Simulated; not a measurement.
# Ni4Si4, HSE06: a self-consistent calculation at fixed positions

Program: an electronic-structure code (development build), plane waves with its own PAW datasets. The cell is strained, with displaced atoms. It was generated, and needn't be a real material.

## Input

Lengths are in Å, energies in eV and positions fractional. Keys for the starting density, mixing and convergence are left out.

```yaml
crystal:
  lattice:
    - [5.2635, 0.031865, 0.087551]
    - [0.020517, 3.320302, 0.054563]
    - [0.094896, 0.091854, 5.538455]
  atoms:
    - { symbol: Ni, position: [0.005219, 0.245042, 0.192134] }
    - { symbol: Ni, position: [0.496887, 0.766529, 0.689655] }
    - { symbol: Ni, position: [0.515972, 0.281763, 0.303721] }
    - { symbol: Ni, position: [0.004848, 0.742703, 0.802701] }
    - { symbol: Si, position: [0.326032, 0.731586, 0.069503] }
    - { symbol: Si, position: [0.148846, 0.267562, 0.586372] }
    - { symbol: Si, position: [0.816689, 0.778654, 0.423599] }
    - { symbol: Si, position: [0.69042, 0.264831, 0.923276] }
kpoints:
  mp_grid: { grid: [2, 4, 2], shift: [0, 0, 0] }
magnetization:
  spin_polarized: false
scf:
  occupations: { method: fermi_dirac }
hamiltonian:
  pseudopotentials: { kind: paw }
  xc: hse06
basis:
  ecutwfc: 420
```

## Result

The hybrid ran on the mesh above. Its free energy and density were then corrected to a 4×5×3 mesh, by adding the change that a PBE run showed between the two meshes.

- Free energy: -25899.4598 eV per cell, -3237.4325 eV per atom (its zero depends on the PAW datasets)
- Valence electrons: 88
- k-points at the start of the run: 12
- Spin: not polarised

Electrons near each atom are the smooth valence density's integral over a sphere (radii in Å: Ni 1.38, Si 1.40). The spheres may overlap, only waves up to 11 Å⁻¹ are summed, and the values aren't ionic charges.

| Atom | Electrons |
|---|---|
| Ni 1 | 18.30 |
| Ni 2 | 18.25 |
| Ni 3 | 18.25 |
| Ni 4 | 18.48 |
| Si 5 | 3.76 |
| Si 6 | 3.85 |
| Si 7 | 3.83 |
| Si 8 | 3.73 |

Long-wave Fourier components of the smooth valence density, as its integral over the cell times exp(-iG·r), in electrons:

| h k l | d, Å | Re | Im |
|---|---|---|---|
| 0 0 1 | 5.534 | -0.22 | 0.20 |
| 1 0 0 | 5.261 | 0.50 | 0.68 |
| 1 0 1 | 3.878 | 19.6 | -0.33 |
| 1 0 -1 | 3.751 | 16.1 | -1.46 |
| 0 1 0 | 3.319 | -1.78 | 0.20 |
| 0 1 1 | 2.888 | -48.3 | 1.68 |
| 1 1 0 | 2.821 | 2.80 | -0.56 |
| 0 1 -1 | 2.806 | 47.8 | -3.68 |
| 1 -1 0 | 2.793 | -0.47 | 0.45 |
| 0 0 2 | 2.767 | -38.2 | -1.50 |
| 2 0 0 | 2.631 | 49.2 | -3.76 |
| 1 1 1 | 2.562 | 0.43 | -4.53 |
| 1 -1 -1 | 2.503 | -1.63 | 4.08 |
| 1 -1 1 | 2.483 | -1.17 | -4.51 |

This state isn't known to be the ground state.
